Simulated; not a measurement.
# MnNbF6, r2SCAN +U: a self-consistent calculation at fixed positions

Program: an electronic-structure code (development build), plane waves with its own PAW datasets. The cell is strained, with displaced atoms. It was generated, and needn't be a real material.

## Input

Lengths are in Å, energies in eV and positions fractional. Keys for the starting density, mixing and convergence are left out.

```yaml
crystal:
  lattice:
    - [5.335041, 0.029167, 0.081129]
    - [-2.642261, 4.660342, 0.016125]
    - [0.055471, -3.058269, 4.907273]
  symmetry: { detect: false, time_reversal: true }
  atoms:
    - { symbol: Mn, position: [0.487849, 0.007408, 0.500548], spin: 4.5 }
    - { symbol: Nb, position: [0.997723, 0.984139, 0.994565], spin: 1.0 }
    - { symbol: F, position: [0.358189, 0.484802, 0.238803] }
    - { symbol: F, position: [0.773164, 0.111457, 0.240108] }
    - { symbol: F, position: [0.130556, 0.880885, 0.226844] }
    - { symbol: F, position: [0.627348, 0.51226, 0.753912] }
    - { symbol: F, position: [0.21598, 0.890331, 0.761066] }
    - { symbol: F, position: [0.866179, 0.099097, 0.757615] }
kpoints:
  mp_grid: { grid: [4, 5, 4], shift: [0.5, 0.5, 0.0] }
magnetization:
  spin_polarized: true
scf:
  occupations: { method: fermi_dirac }
  lower_state_search: standard
hamiltonian:
  pseudopotentials: { kind: paw }
  xc: r2scan
  hubbard:
    projectors: all-electron-ortho-atomic
    sites: [{ species: Nb, l: d, u_eff: 2.47 }]
basis:
  ecutwfc: 500
```

## Result

- Free energy: -13331.4188 eV per cell, -1666.4273 eV per atom (its zero depends on the PAW datasets)
- Energy extrapolated to zero smearing: -13331.4188 eV per cell
- Valence electrons: 70
- k-points at the start of the run: 40
- Spin: collinear
- Total spin moment of the cell: about 4.0 μB

Electrons near each atom are the smooth valence density's integral over a sphere (radii in Å: Mn 1.40, Nb 1.40, F 0.96). The spheres may overlap, only waves up to 11 Å⁻¹ are summed, and the values aren't ionic charges. The spin moments are the program's own, from other spheres that don't overlap.

| Atom | Electrons | Spin moment, μB |
|---|---|---|
| Mn 1 | 13.84 | 4.25 |
| Nb 2 | 11.93 | -0.40 |
| F 3 | 6.74 | 0.01 |
| F 4 | 6.79 | 0.03 |
| F 5 | 6.80 | 0.00 |
| F 6 | 6.76 | 0.01 |
| F 7 | 6.84 | 0.03 |
| F 8 | 6.77 | 0.00 |

Eigenvalues of the Hubbard occupation matrices (spin up; spin down):

- Nb 2 4d: 0.13 0.16 0.17 0.24 0.26; 0.17 0.18 0.23 0.27 0.96

Long-wave Fourier components of the smooth valence density, as the integral over the cell of the density times exp(-iG·r), in electrons:

| h k l | d, Å | Re | Im |
|---|---|---|---|
| 0 0 1 | 4.942 | -0.31 | 0.40 |
| 1 0 0 | 4.488 | -0.76 | -0.98 |
| 0 1 -1 | 4.428 | -1.07 | 0.95 |
| 1 -1 0 | 4.386 | 0.57 | -2.10 |
| 0 1 0 | 3.997 | 26.5 | 0.68 |
| 1 -1 1 | 3.941 | 26.7 | 1.92 |
| 1 0 -1 | 3.876 | 26.5 | 0.10 |
| 1 0 1 | 2.954 | 11.6 | 0.37 |
| 0 1 -2 | 2.871 | 10.4 | -0.26 |
| 1 -1 -1 | 2.870 | 10.3 | -1.12 |
| 1 1 -1 | 2.703 | 3.96 | 0.40 |
| 1 -2 1 | 2.678 | 2.58 | 1.12 |
| 2 -1 0 | 2.667 | -1.27 | 1.10 |
| 0 1 1 | 2.531 | -4.10 | 1.99 |

This state isn't known to be the ground state.
